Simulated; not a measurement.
# GdS, PBE +U with spin-orbit coupling: a self-consistent calculation at fixed positions

Program: an electronic-structure code (development build), plane waves with its own PAW datasets. The cell is a known structure type with other elements put in, at an estimated volume. It was generated, and needn't be a real material.

## Input

Lengths are in Å, energies in eV and positions fractional. Keys for the starting density, mixing and convergence are left out.

```yaml
crystal:
  lattice:
    - [0.0, 2.814029, 2.814029]
    - [2.814029, 0.0, 2.814029]
    - [2.814029, 2.814029, 0.0]
  atoms:
    - { symbol: Gd, position: [0.0, 0.0, 0.0], spin: 7, spin_axis: [0.70711, 0.70711, 0.0] }
    - { symbol: S, position: [0.5, 0.5, 0.5] }
kpoints:
  mp_grid: { grid: [6, 6, 6], shift: [0.0, 0.0, 0.0] }
magnetization:
  noncollinear: true
  spin_orbit: true
scf:
  occupations: { method: gaussian, width: 0.0518 }
hamiltonian:
  pseudopotentials: { kind: paw_fr }
  xc: pbe
  hubbard:
    projectors: all-electron-ortho-atomic
    sites: [{ species: Gd, l: f, u_eff: 3.61 }]
basis:
  ecutwfc: 420
```

## Result

- Free energy: -10248.3370 eV per cell, -5124.1685 eV per atom (its zero depends on the PAW datasets)
- Energy extrapolated to zero smearing: -10248.3365 eV per cell
- Valence electrons: 24
- k-points at the start of the run: 46
- Spin: spinor wavefunctions
- Total spin moment of the cell: about (5.0, 5.0, 0.0) μB

Electrons near each atom are the smooth valence density's integral over a sphere (radii in Å: Gd 1.40, S 1.32). The spheres may overlap, only waves up to 11 Å⁻¹ are summed, and the values aren't ionic charges. The spin moments are the program's own, under a smooth weight round each atom that overlaps its neighbours', so an atom can show some of a neighbour's spin and they needn't add up to the total.

| Atom | Electrons | Spin moment (x, y, z), μB |
|---|---|---|
| Gd 1 | 15.75 | 4.71, 4.71, 0.00 |
| S 2 | 5.48 | -0.01, -0.01, 0.00 |

Eigenvalues of the Hubbard occupation matrices (spin and orbital together):

- Gd 1 4f: 0.01 0.01 0.01 0.01 0.01 0.01 0.02 1.00 1.00 1.00 1.00 1.00 1.00 1.00

Long-wave Fourier components of the smooth valence density, as its integral over the cell times exp(-iG·r), in electrons:

| h k l | d, Å | Re | Im |
|---|---|---|---|
| 0 0 1 | 3.249 | 8.07 | 0.00 |
| 0 1 0 | 3.249 | 8.07 | 0.00 |
| 1 0 0 | 3.249 | 8.07 | 0.00 |
| 1 1 1 | 3.249 | 8.07 | 0.00 |
| 0 1 1 | 2.814 | 12.2 | 0.00 |
| 1 0 1 | 2.814 | 12.2 | 0.00 |
| 1 1 0 | 2.814 | 12.2 | 0.00 |
| 0 1 -1 | 1.990 | 7.22 | 0.00 |
| 1 0 -1 | 1.990 | 7.22 | 0.00 |
| 1 1 2 | 1.990 | 7.21 | 0.00 |
| 1 2 1 | 1.990 | 7.22 | 0.00 |
| 1 -1 0 | 1.990 | 7.22 | 0.00 |
| 2 1 1 | 1.990 | 7.22 | 0.00 |
| 0 2 1 | 1.697 | 4.61 | 0.00 |

This state isn't known to be the ground state.
